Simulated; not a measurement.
# Mn2Si2Np, PBE: a self-consistent calculation at fixed positions

Program: an electronic-structure code (development build), plane waves with its own PAW datasets. The cell matches entry 1538024 of the Crystallography Open Database, at 1.008 times its volume per atom.

## Input

Lengths are in Å, energies in eV and positions fractional. Keys for the starting density, mixing and convergence are left out.

```yaml
crystal:
  lattice:
    - [-1.95260054, 1.95260054, 4.78149009]
    - [1.95260054, -1.95260054, 4.78149009]
    - [1.95260054, 1.95260054, -4.78149009]
  atoms:
    - { symbol: Mn, position: [0.75, 0.25, 0.5] }
    - { symbol: Mn, position: [0.25, 0.75, 0.5] }
    - { symbol: Si, position: [0.375, 0.375, 0.0] }
    - { symbol: Si, position: [0.625, 0.625, 0.0] }
    - { symbol: Np, position: [0.0, 0.0, 0.0] }
kpoints:
  mp_grid: { grid: [5, 5, 6], shift: [0.0, 0.0, 0.5] }
magnetization:
  spin_polarized: true
scf:
  occupations: { method: fermi_dirac }
hamiltonian:
  pseudopotentials: { kind: paw }
  xc: pbe
basis:
  ecutwfc: 420
```

## Result

- Free energy: -23635.8727 eV per cell, -4727.1745 eV per atom (its zero depends on the PAW datasets)
- Energy extrapolated to zero smearing: -23635.7644 eV per cell
- Valence electrons: 53
- k-points at the start of the run: 45
- Spin: collinear
- Total spin moment of the cell: about 0.5 μB

Electrons near each atom are the smooth valence density's integral over a sphere (radii in Å: Mn 1.40, Si 1.40, Np 1.40). The spheres may overlap, only waves up to 11 Å⁻¹ are summed, and the values aren't ionic charges. The spin moments are the program's own, from other spheres that don't overlap.

| Atom | Electrons | Spin moment, μB |
|---|---|---|
| Mn 1 | 15.15 | -1.48 |
| Mn 2 | 15.15 | -1.48 |
| Si 3 | 4.12 | 0.02 |
| Si 4 | 4.12 | 0.02 |
| Np 5 | 12.13 | 3.19 |

Long-wave Fourier components of the smooth valence density, as the integral over the cell of the density times exp(-iG·r), in electrons:

| h k l | d, Å | Re | Im |
|---|---|---|---|
| 1 1 -1 | 4.782 | -15.2 | 0.00 |
| 0 1 0 | 3.615 | 5.83 | 0.00 |
| 0 1 -1 | 3.615 | 5.83 | 0.00 |
| 1 0 -1 | 3.615 | 5.83 | 0.00 |
| 1 0 0 | 3.615 | 5.83 | 0.00 |
| 1 -1 0 | 2.761 | -12.4 | 0.00 |
| 0 0 1 | 2.761 | -12.4 | 0.00 |
| 1 2 -2 | 2.469 | 5.42 | 0.00 |
| 1 2 -1 | 2.469 | 5.42 | 0.00 |
| 2 1 -2 | 2.469 | 5.42 | 0.00 |
| 2 1 -1 | 2.469 | 5.42 | 0.00 |
| 0 2 -1 | 2.391 | 22.0 | 0.00 |
| 2 0 -1 | 2.391 | 22.0 | 0.00 |
| 1 1 0 | 2.391 | 22.0 | 0.00 |

This state isn't known to be the ground state. An open f shell has many self-consistent states, and a run often ends in a higher one.
